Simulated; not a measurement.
# Rb2MoCl6Zr, r2SCAN: a self-consistent calculation at fixed positions

Program: an electronic-structure code (development build), plane waves with its own PAW datasets. The cell is a known structure type with other elements put in, then strained and with its atoms displaced. It was generated, and needn't be a real material.

## Input

Lengths are in Å, energies in eV and positions fractional. Keys for the starting density, mixing and convergence are left out.

```yaml
crystal:
  lattice:
    - [0.145257, 5.04139, 5.183798]
    - [5.253007, -0.003989, 5.333044]
    - [5.183585, 5.121214, 0.065434]
  atoms:
    - { symbol: Rb, position: [0.711826, 0.769824, 0.75264] }
    - { symbol: Rb, position: [0.273699, 0.221141, 0.238365] }
    - { symbol: Mo, position: [0.490924, 0.452781, 0.527387] }
    - { symbol: Cl, position: [0.224935, 0.738694, 0.763228] }
    - { symbol: Cl, position: [0.744028, 0.252806, 0.72142] }
    - { symbol: Cl, position: [0.772212, 0.23423, 0.24718] }
    - { symbol: Cl, position: [0.26964, 0.679254, 0.334978] }
    - { symbol: Cl, position: [0.752571, 0.698815, 0.2751] }
    - { symbol: Cl, position: [0.26954, 0.306067, 0.705012] }
    - { symbol: Zr, position: [0.997091, 0.034942, 0.983212] }
kpoints:
  mp_grid: { grid: [3, 3, 3], shift: [0.0, 0.5, 0.0] }
magnetization:
  spin_polarized: false
scf:
  occupations: { method: gaussian, width: 0.0165 }
  lower_state_search: "off"
hamiltonian:
  pseudopotentials: { kind: paw }
  xc: r2scan
basis:
  ecutwfc: 500
```

## Result

- Free energy: -22230.1076 eV per cell, -2223.0108 eV per atom (its zero depends on the PAW datasets)
- Energy extrapolated to zero smearing: -22230.1076 eV per cell
- Valence electrons: 86
- k-points at the start of the run: 14
- Spin: not polarised

Electrons near each atom are the smooth valence density's integral over a sphere (radii in Å: Rb 1.40, Mo 1.40, Cl 1.28, Zr 1.40). The spheres may overlap, only waves up to 11 Å⁻¹ are summed, and the values aren't ionic charges.

| Atom | Electrons |
|---|---|
| Rb 1 | 7.44 |
| Rb 2 | 7.43 |
| Mo 3 | 13.55 |
| Cl 4 | 6.25 |
| Cl 5 | 6.38 |
| Cl 6 | 6.33 |
| Cl 7 | 6.50 |
| Cl 8 | 6.23 |
| Cl 9 | 6.80 |
| Zr 10 | 9.88 |

Long-wave Fourier components of the smooth valence density, as its integral over the cell times exp(-iG·r), in electrons:

| h k l | d, Å | Re | Im |
|---|---|---|---|
| 0 1 0 | 6.029 | -6.20 | -5.90 |
| 1 1 1 | 6.025 | -7.55 | -2.97 |
| 0 0 1 | 5.927 | -7.50 | 3.59 |
| 1 0 0 | 5.804 | -4.68 | -0.52 |
| 1 1 0 | 5.222 | 17.8 | 4.87 |
| 0 1 1 | 5.142 | 18.2 | 0.00 |
| 1 0 1 | 5.082 | 19.2 | 0.76 |
| 1 2 1 | 3.742 | 17.4 | 4.19 |
| 0 1 -1 | 3.673 | 19.6 | 0.53 |
| 1 1 2 | 3.643 | 19.0 | 3.01 |
| 2 1 1 | 3.612 | 17.2 | 4.95 |
| 1 0 -1 | 3.590 | 17.0 | 3.51 |
| 1 -1 0 | 3.587 | 16.8 | 2.00 |
| 1 2 0 | 3.183 | -0.23 | -9.56 |

This state isn't known to be the ground state.
